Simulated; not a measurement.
# F24Zr4V4, a composed functional: a self-consistent calculation at fixed positions

Program: an electronic-structure code (development build), plane waves with its own PAW datasets. The cell is a slab in vacuum. It was generated, and needn't be a real material.

## Input

Lengths are in Å, energies in eV and positions fractional. Keys for the starting density, mixing and convergence are left out.

```yaml
crystal:
  lattice:
    - [8.171816, 0.0, 0.0]
    - [-0.006916, -5.794354, 0.0]
    - [0.0, 0.0, 27.32151924]
  atoms:
    - { symbol: F, position: [0.88897, 0.131664, 0.31111008] }
    - { symbol: F, position: [0.365338, 0.616443, 0.41830082] }
    - { symbol: F, position: [0.872732, 0.120052, 0.51920533] }
    - { symbol: F, position: [0.377035, 0.600069, 0.63246283] }
    - { symbol: F, position: [0.124996, 0.36777, 0.36153439] }
    - { symbol: F, position: [0.619906, 0.875778, 0.46904746] }
    - { symbol: F, position: [0.137817, 0.357357, 0.57522344] }
    - { symbol: F, position: [0.64981, 0.869602, 0.68632505] }
    - { symbol: F, position: [0.388301, 0.117356, 0.31775833] }
    - { symbol: F, position: [0.879048, 0.610747, 0.42149496] }
    - { symbol: F, position: [0.388454, 0.120854, 0.52380622] }
    - { symbol: F, position: [0.874198, 0.59919, 0.63237374] }
    - { symbol: F, position: [0.618502, 0.362622, 0.36597331] }
    - { symbol: F, position: [0.125054, 0.882033, 0.4663271] }
    - { symbol: F, position: [0.629313, 0.371678, 0.57869698] }
    - { symbol: F, position: [0.12037, 0.864683, 0.68805656] }
    - { symbol: F, position: [0.374622, 0.599074, 0.32213893] }
    - { symbol: F, position: [0.861265, 0.123571, 0.42002504] }
    - { symbol: F, position: [0.379843, 0.606511, 0.52958466] }
    - { symbol: F, position: [0.873426, 0.115521, 0.62936021] }
    - { symbol: F, position: [0.881125, 0.635918, 0.31149072] }
    - { symbol: F, position: [0.387015, 0.121999, 0.42100337] }
    - { symbol: F, position: [0.877677, 0.620903, 0.52551505] }
    - { symbol: F, position: [0.386429, 0.159369, 0.63248875] }
    - { symbol: Zr, position: [0.371949, 0.368322, 0.36608912] }
    - { symbol: Zr, position: [0.871757, 0.869539, 0.46959332] }
    - { symbol: Zr, position: [0.380945, 0.364678, 0.57770651] }
    - { symbol: Zr, position: [0.89118, 0.872624, 0.68888992] }
    - { symbol: V, position: [0.871686, 0.389085, 0.36880948] }
    - { symbol: V, position: [0.361567, 0.874508, 0.47350743] }
    - { symbol: V, position: [0.870025, 0.381851, 0.58129748] }
    - { symbol: V, position: [0.374014, 0.859743, 0.68030122] }
kpoints:
  mp_grid: { grid: [3, 3, 1], shift: [0.0, 0.5, 0.0] }
magnetization:
  spin_polarized: false
scf:
  occupations: { method: fermi_dirac }
  lower_state_search: "off"
hamiltonian:
  pseudopotentials: { kind: paw }
  xc:
    exchange: { pbe: { weight: 1.0, kappa: 0.628, mu: 0.1064 } }
    correlation: lyp
efield:
  axis: 3
  dipole_correction: true
basis:
  ecutwfc: 420
```

## Result

- Free energy: -47099.1234 eV per cell, -1471.8476 eV per atom (its zero depends on the PAW datasets)
- Energy extrapolated to zero smearing: -47098.3870 eV per cell
- Valence electrons: 268
- k-points at the start of the run: 5
- Spin: not polarised

Electrons near each atom are the smooth valence density's integral over a sphere (radii in Å: F 0.96, Zr 1.40, V 1.40). The spheres may overlap, only waves up to 11 Å⁻¹ are summed, and the values aren't ionic charges.

| Atom | Electrons |
|---|---|
| F 1 | 6.48 |
| F 2 | 6.71 |
| F 3 | 6.71 |
| F 4 | 6.74 |
| F 5 | 6.70 |
| F 6 | 6.70 |
| F 7 | 6.72 |
| F 8 | 6.71 |
| F 9 | 6.66 |
| F 10 | 6.75 |
| F 11 | 6.73 |
| F 12 | 6.70 |
| F 13 | 6.71 |
| F 14 | 6.73 |
| F 15 | 6.74 |
| F 16 | 6.77 |
| F 17 | 6.75 |
| F 18 | 6.72 |
| F 19 | 6.74 |
| F 20 | 6.68 |
| F 21 | 6.48 |
| F 22 | 6.71 |
| F 23 | 6.70 |
| F 24 | 6.75 |
| Zr 25 | 10.92 |
| Zr 26 | 10.39 |
| Zr 27 | 10.77 |
| Zr 28 | 10.30 |
| V 29 | 12.00 |
| V 30 | 12.20 |
| V 31 | 12.36 |
| V 32 | 11.90 |

Long-wave Fourier components of the smooth valence density, as its integral over the cell times exp(-iG·r), in electrons:

| h k l | d, Å | Re | Im |
|---|---|---|---|
| 0 0 1 | 27.322 | -195 | 3.49 |
| 0 0 2 | 13.661 | 45.6 | 0.01 |
| 0 0 3 | 9.107 | 51.1 | -5.74 |
| 1 0 0 | 8.172 | -0.15 | 0.62 |
| 1 0 1 | 7.829 | 1.69 | -0.70 |
| 1 0 -1 | 7.829 | 1.65 | 0.46 |
| 1 0 2 | 7.013 | -2.54 | 0.68 |
| 1 0 -2 | 7.013 | -3.76 | -1.25 |
| 0 0 4 | 6.830 | -41.9 | 5.08 |
| 1 0 3 | 6.082 | -0.60 | -0.75 |
| 1 0 -3 | 6.082 | 2.52 | 0.47 |
| 0 1 0 | 5.794 | -3.54 | -3.07 |
| 0 1 1 | 5.668 | -17.9 | 27.6 |
| 0 1 -1 | 5.668 | 30.1 | -14.1 |

This state isn't known to be the ground state.
